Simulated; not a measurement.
# Cu2CeSn2, PBE: a self-consistent calculation at fixed positions

Program: an electronic-structure code (development build), plane waves with its own PAW datasets. The cell is a crystal's, with a point defect. It was generated, and needn't be a real material.

## Input

Lengths are in Å, energies in eV and positions fractional. Keys for the starting density, mixing and convergence are left out.

```yaml
crystal:
  lattice:
    - [2.286007, 4.056536, -0.012876]
    - [-2.322736, 4.077741, -0.049241]
    - [0.062407, -0.061546, 7.927833]
  atoms:
    - { symbol: Cu, position: [0.30794, 0.343023, 0.246537] }
    - { symbol: Cu, position: [0.691263, 0.664518, 0.752971] }
    - { symbol: Ce, position: [0.98179, 0.001207, 0.479895] }
    - { symbol: Sn, position: [0.326871, 0.342779, 0.743152] }
    - { symbol: Sn, position: [0.668028, 0.678892, 0.249215] }
kpoints:
  mp_grid: { grid: [5, 5, 3], shift: [0.0, 0.5, 0.5] }
magnetization:
  spin_polarized: false
scf:
  occupations: { method: fermi_dirac }
  lower_state_search: "off"
hamiltonian:
  pseudopotentials: { kind: paw }
  xc: pbe
basis:
  ecutwfc: 420
```

## Result

- Free energy: -31874.0363 eV per cell, -6374.8073 eV per atom (its zero depends on the PAW datasets)
- Energy extrapolated to zero smearing: -31873.8790 eV per cell
- Valence electrons: 78
- k-points at the start of the run: 38
- Spin: not polarised

Electrons near each atom are the smooth valence density's integral over a sphere (radii in Å: Cu 1.40, Ce 1.40, Sn 1.40). The spheres may overlap, only waves up to 11 Å⁻¹ are summed, and the values aren't ionic charges.

| Atom | Electrons |
|---|---|
| Cu 1 | 18.36 |
| Cu 2 | 18.31 |
| Ce 3 | 9.24 |
| Sn 4 | 12.24 |
| Sn 5 | 12.30 |

Long-wave Fourier components of the smooth valence density, as its integral over the cell times exp(-iG·r), in electrons:

| h k l | d, Å | Re | Im |
|---|---|---|---|
| 0 0 1 | 7.926 | -9.87 | -1.31 |
| 1 1 0 | 4.067 | -23.4 | 1.71 |
| 0 1 0 | 4.025 | -20.3 | 1.04 |
| 1 0 0 | 3.994 | -14.5 | 0.61 |
| 0 0 2 | 3.963 | -45.8 | 0.63 |
| 1 1 -1 | 3.641 | -15.2 | -0.55 |
| 0 1 -1 | 3.620 | 4.32 | 1.60 |
| 1 1 1 | 3.596 | 3.36 | -1.40 |
| 1 0 1 | 3.576 | -18.4 | -0.84 |
| 0 1 1 | 3.558 | -16.0 | -0.82 |
| 1 0 -1 | 3.558 | 7.08 | 0.20 |
| 1 1 -2 | 2.860 | 28.0 | -1.77 |
| 0 1 -2 | 2.854 | 28.2 | -2.48 |
| 1 0 2 | 2.822 | 19.7 | 1.95 |

This state isn't known to be the ground state.
